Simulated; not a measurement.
# La2O6Mn2, PBE: a self-consistent calculation at fixed positions

Program: an electronic-structure code (development build), plane waves with its own PAW datasets. The cell is strained, with displaced atoms. It was generated, and needn't be a real material.

## Input

Lengths are in Å, energies in eV and positions fractional. Keys for the starting density, mixing and convergence are left out.

```yaml
crystal:
  lattice:
    - [2.756793, 1.527673, 4.322296]
    - [-2.918182, 1.537182, 4.419088]
    - [-0.07246, -3.205885, 4.421245]
  atoms:
    - { symbol: La, position: [0.227465, 0.242044, 0.239715] }
    - { symbol: La, position: [0.71882, 0.775707, 0.804883] }
    - { symbol: O, position: [0.716214, 0.76392, 0.315688] }
    - { symbol: O, position: [0.240131, 0.723284, 0.783824] }
    - { symbol: O, position: [0.811547, 0.242923, 0.694292] }
    - { symbol: O, position: [0.271356, 0.199755, 0.772567] }
    - { symbol: O, position: [0.776062, 0.301032, 0.208133] }
    - { symbol: O, position: [0.21731, 0.750046, 0.309302] }
    - { symbol: Mn, position: [0.010361, 0.00254, 0.972707] }
    - { symbol: Mn, position: [0.496884, 0.494128, 0.526575] }
kpoints:
  mp_grid: { grid: [4, 4, 4], shift: [0.0, 0.0, 0.5] }
magnetization:
  spin_polarized: false
scf:
  occupations: { method: fermi_dirac }
  lower_state_search: "off"
hamiltonian:
  pseudopotentials: { kind: paw }
  xc: pbe
basis:
  ecutwfc: 420
```

## Result

- Free energy: -23710.4260 eV per cell, -2371.0426 eV per atom (its zero depends on the PAW datasets)
- Energy extrapolated to zero smearing: -23710.2383 eV per cell
- Valence electrons: 88
- k-points at the start of the run: 32
- Spin: not polarised

Electrons near each atom are the smooth valence density's integral over a sphere (radii in Å: La 1.40, O 0.95, Mn 1.40). The spheres may overlap, only waves up to 11 Å⁻¹ are summed, and the values aren't ionic charges.

| Atom | Electrons |
|---|---|
| La 1 | 8.23 |
| La 2 | 8.20 |
| O 3 | 5.67 |
| O 4 | 5.72 |
| O 5 | 5.75 |
| O 6 | 5.77 |
| O 7 | 5.67 |
| O 8 | 5.66 |
| Mn 9 | 15.76 |
| Mn 10 | 15.58 |

Long-wave Fourier components of the smooth valence density, as its integral over the cell times exp(-iG·r), in electrons:

| h k l | d, Å | Re | Im |
|---|---|---|---|
| 0 1 0 | 4.600 | 1.23 | -0.24 |
| 1 0 0 | 4.498 | 2.12 | -1.51 |
| 0 0 1 | 4.488 | 0.02 | 4.20 |
| 1 1 1 | 4.385 | -4.13 | 2.52 |
| 0 1 1 | 3.986 | 21.2 | 1.55 |
| 1 0 1 | 3.882 | 21.8 | -2.44 |
| 1 1 0 | 3.805 | 21.2 | -4.98 |
| 1 -1 0 | 2.836 | 18.2 | 1.06 |
| 0 1 -1 | 2.764 | 17.7 | -3.57 |
| 1 0 -1 | 2.755 | 16.6 | -0.89 |
| 1 2 1 | 2.751 | 18.5 | 0.51 |
| 1 1 2 | 2.729 | 16.1 | -2.93 |
| 2 1 1 | 2.673 | 17.0 | 1.14 |
| 0 2 1 | 2.420 | 6.65 | 2.28 |

This state isn't known to be the ground state.
